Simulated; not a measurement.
# Rb2GeAs6, r2SCAN: a self-consistent calculation at fixed positions

Program: an electronic-structure code (development build), plane waves with its own PAW datasets. The cell is a known structure type with other elements put in, then strained and with its atoms displaced. It was generated, and needn't be a real material.

## Input

Lengths are in Å, energies in eV and positions fractional. Keys for the starting density, mixing and convergence are left out.

```yaml
crystal:
  lattice:
    - [-0.052038, 4.701912, 4.622898]
    - [4.691527, -0.014804, 4.585665]
    - [4.620015, 4.593166, 0.056708]
  atoms:
    - { symbol: Rb, position: [0.302776, 0.235948, 0.21621] }
    - { symbol: Rb, position: [0.761466, 0.718387, 0.756406] }
    - { symbol: Ge, position: [0.929652, 0.026245, 0.05549] }
    - { symbol: As, position: [0.736824, 0.260151, 0.266781] }
    - { symbol: As, position: [0.286959, 0.73557, 0.234931] }
    - { symbol: As, position: [0.197658, 0.738225, 0.784651] }
    - { symbol: As, position: [0.761087, 0.282129, 0.748058] }
    - { symbol: As, position: [0.196267, 0.281498, 0.790765] }
    - { symbol: As, position: [0.797731, 0.758862, 0.163365] }
kpoints:
  mp_grid: { grid: [4, 4, 4], shift: [0.5, 0.5, 0.0] }
magnetization:
  spin_polarized: false
scf:
  occupations: { method: fermi_dirac }
  lower_state_search: "off"
hamiltonian:
  pseudopotentials: { kind: paw }
  xc: r2scan
basis:
  ecutwfc: 500
```

## Result

- Free energy: -40038.9919 eV per cell, -4448.7769 eV per atom (its zero depends on the PAW datasets)
- Energy extrapolated to zero smearing: -40038.9140 eV per cell
- Valence electrons: 122
- k-points at the start of the run: 32
- Spin: not polarised

Electrons near each atom are the smooth valence density's integral over a sphere (radii in Å: Rb 1.40, Ge 1.40, As 1.40). The spheres may overlap, only waves up to 11 Å⁻¹ are summed, and the values aren't ionic charges.

| Atom | Electrons |
|---|---|
| Rb 1 | 7.60 |
| Rb 2 | 7.66 |
| Ge 3 | 14.35 |
| As 4 | 14.23 |
| As 5 | 13.82 |
| As 6 | 13.91 |
| As 7 | 14.02 |
| As 8 | 13.91 |
| As 9 | 14.48 |

Long-wave Fourier components of the smooth valence density, as its integral over the cell times exp(-iG·r), in electrons:

| h k l | d, Å | Re | Im |
|---|---|---|---|
| 1 0 0 | 5.430 | 18.5 | 6.76 |
| 0 1 0 | 5.371 | 3.82 | -1.69 |
| 1 1 1 | 5.351 | 8.16 | -1.63 |
| 0 0 1 | 5.263 | 25.5 | -2.76 |
| 0 1 1 | 4.681 | 20.0 | -4.32 |
| 1 0 1 | 4.653 | 23.6 | 10.1 |
| 1 1 0 | 4.575 | 23.1 | 6.50 |
| 1 -1 0 | 3.345 | -4.92 | 3.24 |
| 2 1 1 | 3.296 | -2.88 | 12.5 |
| 1 2 1 | 3.279 | -2.40 | -4.35 |
| 1 0 -1 | 3.264 | 0.78 | -4.98 |
| 1 1 2 | 3.257 | -5.71 | 4.61 |
| 0 1 -1 | 3.229 | -0.56 | 13.5 |
| 2 0 1 | 2.838 | 19.3 | 5.79 |

This state isn't known to be the ground state.
